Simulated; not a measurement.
# Ba2Ni2F8, PBE +U: a self-consistent calculation at fixed positions

Program: an electronic-structure code (development build), plane waves with its own PAW datasets. The cell is disordered. It was generated, and needn't be a real material.

## Input

Lengths are in Å, energies in eV and positions fractional. Keys for the starting density, mixing and convergence are left out.

```yaml
crystal:
  lattice:
    - [5.790928, -0.146349, -0.105998]
    - [0.304736, 5.794818, -0.762317]
    - [-1.820875, 0.293781, 5.689546]
  atoms:
    - { symbol: Ba, position: [0.553147, 0.247097, 0.269807] }
    - { symbol: Ba, position: [0.926405, 0.438546, 0.899291] }
    - { symbol: Ni, position: [0.297971, 0.00822, 0.599538], spin: 2.0 }
    - { symbol: Ni, position: [0.8876, 0.76721, 0.446735], spin: 2.0 }
    - { symbol: F, position: [0.260005, 0.729827, 0.297174] }
    - { symbol: F, position: [0.095818, 0.993018, 0.092833] }
    - { symbol: F, position: [0.080137, 0.246647, 0.341967] }
    - { symbol: F, position: [0.724661, 0.981359, 0.829416] }
    - { symbol: F, position: [0.460465, 0.580115, 0.904592] }
    - { symbol: F, position: [0.511825, 0.748436, 0.195827] }
    - { symbol: F, position: [0.207589, 0.789199, 0.842993] }
    - { symbol: F, position: [0.508734, 0.874495, 0.93838] }
kpoints:
  mp_grid: { grid: [4, 3, 3], shift: [0.0, 0.5, 0.5] }
magnetization:
  spin_polarized: true
scf:
  occupations: { method: cold, width: 0.0136 }
hamiltonian:
  pseudopotentials: { kind: paw }
  xc: pbe
  hubbard:
    projectors: all-electron-ortho-atomic
    sites: [{ species: Ni, l: d, u: 4.73, j: 0.93 }]
basis:
  ecutwfc: 420
```

## Result

- Free energy: -30030.4530 eV per cell, -2502.5378 eV per atom (its zero depends on the PAW datasets)
- Energy extrapolated to zero smearing: -30030.4530 eV per cell
- Valence electrons: 112
- k-points at the start of the run: 19
- Spin: collinear
- Total spin moment of the cell: about 4.0 μB

Electrons near each atom are the smooth valence density's integral over a sphere (radii in Å: Ba 1.40, Ni 1.38, F 0.96). The spheres may overlap, only waves up to 11 Å⁻¹ are summed, and the values aren't ionic charges. The spin moments are the program's own, from other spheres that don't overlap.

| Atom | Electrons | Spin moment, μB |
|---|---|---|
| Ba 1 | 7.29 | -0.01 |
| Ba 2 | 7.30 | 0.00 |
| Ni 3 | 17.03 | 1.04 |
| Ni 4 | 16.93 | 0.97 |
| F 5 | 6.62 | 0.13 |
| F 6 | 6.59 | 0.30 |
| F 7 | 6.64 | 0.05 |
| F 8 | 6.61 | 0.23 |
| F 9 | 6.70 | 0.09 |
| F 10 | 6.66 | 0.25 |
| F 11 | 6.63 | 0.28 |
| F 12 | 6.68 | 0.55 |

Long-wave Fourier components of the smooth valence density, as its integral over the cell times exp(-iG·r), in electrons:

| h k l | d, Å | Re | Im |
|---|---|---|---|
| 0 1 0 | 5.828 | 24.7 | 27.7 |
| 0 0 1 | 5.639 | -3.54 | -2.81 |
| 1 0 0 | 5.483 | -0.59 | -13.9 |
| 1 0 -1 | 4.773 | -16.2 | 8.38 |
| 0 1 -1 | 4.240 | -8.31 | -8.56 |
| 1 -1 0 | 3.994 | -2.10 | -9.47 |
| 1 1 0 | 3.994 | -1.39 | -14.4 |
| 0 1 1 | 3.889 | -9.71 | 7.10 |
| 1 1 -1 | 3.833 | 12.2 | -3.55 |
| 1 -1 -1 | 3.567 | -12.4 | 35.6 |
| 1 0 1 | 3.420 | -11.1 | -2.71 |
| 1 -1 1 | 3.019 | -4.27 | 14.4 |
| 1 0 -2 | 2.918 | 24.4 | -2.58 |
| 0 2 0 | 2.914 | -7.38 | 6.82 |

A later search on this cell and these settings reached a state 3.0 meV per atom lower, so the state above isn't the ground state.
